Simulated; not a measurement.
# C6Al4Zr3, r2SCAN: a self-consistent calculation at fixed positions

Program: an electronic-structure code (development build), plane waves with its own PAW datasets. The cell is a slab in vacuum. It was generated, and needn't be a real material.

## Input

Lengths are in Å, energies in eV and positions fractional. Keys for the starting density, mixing and convergence are left out.

```yaml
crystal:
  lattice:
    - [3.336427, 0.0, 0.0]
    - [-1.470155, -17.143653, 0.0]
    - [0.0, 0.0, 19.5700367]
  atoms:
    - { symbol: C, position: [0.45295, 0.986142, 0.54315222] }
    - { symbol: Al, position: [0.762072, 0.607844, 0.47746779] }
    - { symbol: C, position: [0.455294, 0.161661, 0.44102307] }
    - { symbol: Zr, position: [0.243867, 0.743255, 0.52762144] }
    - { symbol: C, position: [0.782703, 0.652468, 0.56048013] }
    - { symbol: Al, position: [0.551136, 0.346398, 0.45431964] }
    - { symbol: C, position: [0.798721, 0.830469, 0.47391985] }
    - { symbol: C, position: [0.668739, 0.492834, 0.46962751] }
    - { symbol: Al, position: [0.493048, 0.215652, 0.56016456] }
    - { symbol: C, position: [0.560326, 0.326969, 0.54712178] }
    - { symbol: Al, position: [0.619679, 0.44075, 0.56566254] }
    - { symbol: Zr, position: [0.357866, 0.937136, 0.43433746] }
    - { symbol: Zr, position: [0.925888, 0.078969, 0.48863467] }
kpoints:
  mp_grid: { grid: [5, 1, 1], shift: [0.5, 0.0, 0.0] }
magnetization:
  spin_polarized: false
scf:
  occupations: { method: fermi_dirac }
  lower_state_search: "off"
hamiltonian:
  pseudopotentials: { kind: paw }
  xc: r2scan
efield:
  axis: 3
  dipole_correction: true
basis:
  ecutwfc: 500
```

## Result

- Free energy: -16234.2685 eV per cell, -1248.7899 eV per atom (its zero depends on the PAW datasets)
- Energy extrapolated to zero smearing: -16234.1258 eV per cell
- Valence electrons: 72
- k-points at the start of the run: 3
- Spin: not polarised

Electrons near each atom are the smooth valence density's integral over a sphere (radii in Å: C 1.06, Al 1.40, Zr 1.40). The spheres may overlap, only waves up to 11 Å⁻¹ are summed, and the values aren't ionic charges.

| Atom | Electrons |
|---|---|
| C 1 | 3.30 |
| Al 2 | 2.57 |
| C 3 | 3.28 |
| Zr 4 | 9.89 |
| C 5 | 3.63 |
| Al 6 | 2.08 |
| C 7 | 3.36 |
| C 8 | 3.40 |
| Al 9 | 2.01 |
| C 10 | 3.79 |
| Al 11 | 2.11 |
| Zr 12 | 9.88 |
| Zr 13 | 9.95 |

Long-wave Fourier components of the smooth valence density, as its integral over the cell times exp(-iG·r), in electrons:

| h k l | d, Å | Re | Im |
|---|---|---|---|
| 0 0 1 | 19.570 | -67.7 | -1.65 |
| 0 1 0 | 17.144 | 14.5 | 6.19 |
| 0 1 1 | 12.895 | -14.4 | -11.7 |
| 0 1 -1 | 12.895 | -13.1 | -0.45 |
| 0 0 2 | 9.785 | 56.3 | 2.87 |
| 0 2 0 | 8.572 | 2.39 | -1.57 |
| 0 1 2 | 8.498 | 12.9 | 15.5 |
| 0 1 -2 | 8.498 | 10.1 | -4.07 |
| 0 2 1 | 7.852 | 0.04 | -2.94 |
| 0 2 -1 | 7.852 | -4.15 | 6.76 |
| 0 0 3 | 6.523 | -40.8 | -3.37 |
| 0 2 2 | 6.448 | -2.42 | 6.01 |
| 0 2 -2 | 6.448 | 4.74 | -11.6 |
| 0 1 3 | 6.097 | -10.7 | -16.6 |

This state isn't known to be the ground state.
